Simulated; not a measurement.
# La4I2Ni4, a composed functional: a self-consistent calculation at fixed positions

Program: an electronic-structure code (development build), plane waves with its own PAW datasets. The cell is a known structure type with other elements put in, then strained and with its atoms displaced. It was generated, and needn't be a real material.

## Input

Lengths are in Å, energies in eV and positions fractional. Keys for the starting density, mixing and convergence are left out.

```yaml
crystal:
  lattice:
    - [3.988667, -0.076835, 0.023599]
    - [-2.060875, 3.61903, 0.052833]
    - [0.103486, 0.327275, 17.948057]
  atoms:
    - { symbol: La, position: [0.046351, 0.99166, 0.381638] }
    - { symbol: La, position: [0.985556, 0.982168, 0.905085] }
    - { symbol: La, position: [0.955828, 0.936497, 0.114538] }
    - { symbol: La, position: [0.974818, 0.921651, 0.620189] }
    - { symbol: I, position: [0.643343, 0.332708, 0.237924] }
    - { symbol: I, position: [0.321459, 0.652174, 0.74732] }
    - { symbol: Ni, position: [0.706204, 0.344422, 0.491125] }
    - { symbol: Ni, position: [0.390589, 0.704291, 0.002422] }
    - { symbol: Ni, position: [0.671486, 0.362269, 0.996404] }
    - { symbol: Ni, position: [0.332089, 0.618205, 0.497899] }
kpoints:
  mp_grid: { grid: [5, 5, 1], shift: [0.5, 0.0, 0.0] }
magnetization:
  spin_polarized: false
scf:
  occupations: { method: fermi_dirac, width: 0.0533 }
  lower_state_search: "off"
hamiltonian:
  pseudopotentials: { kind: paw }
  xc: { exchange: r2scan, correlation: pbesol }
basis:
  ecutwfc: 500
```

## Result

- Free energy: -63580.2152 eV per cell, -6358.0215 eV per atom (its zero depends on the PAW datasets)
- Energy extrapolated to zero smearing: -63580.1749 eV per cell
- Valence electrons: 150
- k-points at the start of the run: 13
- Spin: not polarised

Electrons near each atom are the smooth valence density's integral over a sphere (radii in Å: La 1.40, I 1.40, Ni 1.38). The spheres may overlap, only waves up to 11 Å⁻¹ are summed, and the values aren't ionic charges.

| Atom | Electrons |
|---|---|
| La 1 | 8.22 |
| La 2 | 8.33 |
| La 3 | 8.27 |
| La 4 | 8.19 |
| I 5 | 15.25 |
| I 6 | 15.21 |
| Ni 7 | 17.77 |
| Ni 8 | 17.91 |
| Ni 9 | 17.89 |
| Ni 10 | 17.75 |

Long-wave Fourier components of the smooth valence density, as its integral over the cell times exp(-iG·r), in electrons:

| h k l | d, Å | Re | Im |
|---|---|---|---|
| 0 0 1 | 17.938 | 2.24 | -2.00 |
| 0 0 2 | 8.969 | 44.4 | -0.92 |
| 0 0 3 | 5.979 | 1.59 | -2.47 |
| 0 0 4 | 4.484 | 64.0 | 12.9 |
| 0 0 5 | 3.588 | 2.59 | -0.71 |
| 0 1 0 | 3.577 | -25.7 | 5.40 |
| 1 -1 0 | 3.540 | -13.9 | -1.80 |
| 0 1 1 | 3.533 | -14.1 | 3.14 |
| 0 1 -1 | 3.483 | 25.4 | 5.31 |
| 1 -1 -1 | 3.478 | 23.2 | -1.11 |
| 1 -1 1 | 3.469 | -18.2 | -3.55 |
| 1 0 0 | 3.427 | -22.1 | 4.76 |
| 1 0 1 | 3.384 | 11.3 | 7.07 |
| 0 1 2 | 3.365 | -12.9 | 1.96 |

This state isn't known to be the ground state.
